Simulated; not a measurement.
# Hg2Ce2Cs2Se6, PBE: a self-consistent calculation at fixed positions

Program: an electronic-structure code (development build), plane waves with its own PAW datasets. The cell matches entry 4313797 of the Crystallography Open Database, at 1.003 times its volume per atom.

## Input

Lengths are in Å, energies in eV and positions fractional. Keys for the starting density, mixing and convergence are left out.

```yaml
crystal:
  lattice:
    - [4.375836, 0.0, 0.0]
    - [2.187918, -7.889997, 0.0]
    - [0.0, 0.0, -11.326788]
  atoms:
    - { symbol: Hg, position: [0.45588, 0.08824, 0.75] }
    - { symbol: Hg, position: [0.54412, 0.91176, 0.25] }
    - { symbol: Ce, position: [0.0, 0.0, 0.0] }
    - { symbol: Ce, position: [0.0, 0.0, 0.5] }
    - { symbol: Cs, position: [0.74296, 0.51408, 0.75] }
    - { symbol: Cs, position: [0.25704, 0.48592, 0.25] }
    - { symbol: Se, position: [0.37457, 0.25086, 0.94952] }
    - { symbol: Se, position: [0.62543, 0.74914, 0.44952] }
    - { symbol: Se, position: [0.62543, 0.74914, 0.05048] }
    - { symbol: Se, position: [0.37457, 0.25086, 0.55048] }
    - { symbol: Se, position: [0.06201, 0.87598, 0.75] }
    - { symbol: Se, position: [0.93799, 0.12402, 0.25] }
kpoints:
  mp_grid: { grid: [4, 3, 2], shift: [0.0, 0.0, 0.0] }
magnetization:
  spin_polarized: false
scf:
  occupations: { method: fermi_dirac }
  lower_state_search: "off"
hamiltonian:
  pseudopotentials: { kind: paw }
  xc: pbe
basis:
  ecutwfc: 420
```

## Result

- Free energy: -84948.6695 eV per cell, -7079.0558 eV per atom (its zero depends on the PAW datasets)
- Energy extrapolated to zero smearing: -84948.3452 eV per cell
- Valence electrons: 178
- k-points at the start of the run: 14
- Spin: not polarised

Electrons near each atom are the smooth valence density's integral over a sphere (radii in Å: Hg 1.40, Ce 1.40, Cs 1.40, Se 1.40). The spheres may overlap, only waves up to 11 Å⁻¹ are summed, and the values aren't ionic charges.

| Atom | Electrons |
|---|---|
| Hg 1 | 18.64 |
| Hg 2 | 18.64 |
| Ce 3 | 9.28 |
| Ce 4 | 9.28 |
| Cs 5 | 6.70 |
| Cs 6 | 6.70 |
| Se 7 | 15.05 |
| Se 8 | 15.05 |
| Se 9 | 15.05 |
| Se 10 | 15.05 |
| Se 11 | 15.07 |
| Se 12 | 15.07 |

Long-wave Fourier components of the smooth valence density, as its integral over the cell times exp(-iG·r), in electrons:

| h k l | d, Å | Re | Im |
|---|---|---|---|
| 0 1 0 | 7.890 | 58.0 | 0.00 |
| 0 1 1 | 6.474 | 15.3 | 0.00 |
| 0 1 -1 | 6.474 | -15.3 | 0.00 |
| 0 0 2 | 5.663 | -12.0 | 0.00 |
| 0 1 2 | 4.601 | -20.7 | 0.00 |
| 0 1 -2 | 4.601 | -20.7 | 0.00 |
| 1 0 0 | 4.217 | -28.8 | 0.00 |
| 1 1 0 | 4.217 | -28.8 | 0.00 |
| 1 0 1 | 3.952 | 19.9 | 0.00 |
| 1 0 -1 | 3.952 | -19.9 | 0.00 |
| 1 1 1 | 3.952 | -19.9 | 0.00 |
| 1 1 -1 | 3.952 | 19.9 | 0.00 |
| 0 2 0 | 3.945 | -14.8 | 0.00 |
| 0 2 1 | 3.725 | 2.51 | 0.00 |

This state isn't known to be the ground state.
